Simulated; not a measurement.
# Mg2Cu4O5, r2SCAN: a self-consistent calculation at fixed positions

Program: an electronic-structure code (development build), plane waves with its own PAW datasets. The cell is a crystal's, with a point defect. It was generated, and needn't be a real material.

## Input

Lengths are in Å, energies in eV and positions fractional. Keys for the starting density, mixing and convergence are left out.

```yaml
crystal:
  lattice:
    - [4.028892, 0.053846, -0.010717]
    - [0.125865, 9.106622, -0.038143]
    - [-0.008546, -0.013013, 3.139719]
  atoms:
    - { symbol: Mg, position: [0.216568, 0.234704, 0.422427] }
    - { symbol: Mg, position: [0.786116, 0.763413, 0.581162] }
    - { symbol: Cu, position: [0.694818, 0.077792, 0.762976] }
    - { symbol: Cu, position: [0.745153, 0.4081, 0.841506] }
    - { symbol: Cu, position: [0.215245, 0.9098, 0.087338] }
    - { symbol: Cu, position: [0.205198, 0.577755, 0.083018] }
    - { symbol: O, position: [0.795862, 0.23361, 0.438207] }
    - { symbol: O, position: [0.255499, 0.759726, 0.4987] }
    - { symbol: O, position: [0.273556, 0.091284, 0.897114] }
    - { symbol: O, position: [0.807206, 0.873172, 0.164278] }
    - { symbol: O, position: [0.717359, 0.590435, 0.119345] }
kpoints:
  mp_grid: { grid: [5, 2, 6], shift: [0.5, 0.5, 0.5] }
magnetization:
  spin_polarized: false
scf:
  occupations: { method: fermi_dirac }
  lower_state_search: "off"
hamiltonian:
  pseudopotentials: { kind: paw }
  xc: r2scan
total_charge: -1
basis:
  ecutwfc: 500
```

## Result

- Free energy: -33206.3022 eV per cell, -3018.7547 eV per atom (its zero depends on the PAW datasets)
- Energy extrapolated to zero smearing: -33206.2505 eV per cell
- Valence electrons: 127
- k-points at the start of the run: 30
- Spin: not polarised

Electrons near each atom are the smooth valence density's integral over a sphere (radii in Å: Mg 1.40, Cu 1.40, O 0.95). The spheres may overlap, only waves up to 11 Å⁻¹ are summed, and the values aren't ionic charges.

| Atom | Electrons |
|---|---|
| Mg 1 | 10.26 |
| Mg 2 | 10.78 |
| Cu 3 | 19.55 |
| Cu 4 | 18.82 |
| Cu 5 | 20.05 |
| Cu 6 | 18.70 |
| O 7 | 5.86 |
| O 8 | 5.80 |
| O 9 | 5.90 |
| O 10 | 5.96 |
| O 11 | 5.74 |

Long-wave Fourier components of the smooth valence density, as its integral over the cell times exp(-iG·r), in electrons:

| h k l | d, Å | Re | Im |
|---|---|---|---|
| 0 1 0 | 9.104 | 6.84 | 4.06 |
| 0 2 0 | 4.552 | 9.94 | -2.29 |
| 1 0 0 | 4.028 | 6.81 | 4.71 |
| 1 1 0 | 3.721 | 13.6 | 1.73 |
| 1 -1 0 | 3.647 | -20.3 | -10.8 |
| 0 0 1 | 3.140 | 22.5 | 6.15 |
| 1 2 0 | 3.058 | -10.5 | 5.79 |
| 0 3 0 | 3.035 | -9.20 | 2.73 |
| 1 -2 0 | 2.977 | 1.91 | -6.21 |
| 0 1 -1 | 2.976 | -24.6 | 4.29 |
| 0 1 1 | 2.961 | 12.1 | 13.2 |
| 0 2 -1 | 2.595 | 33.4 | -3.25 |
| 0 2 1 | 2.575 | 40.0 | 10.2 |
| 1 0 -1 | 2.482 | 34.4 | -2.24 |

This state isn't known to be the ground state.
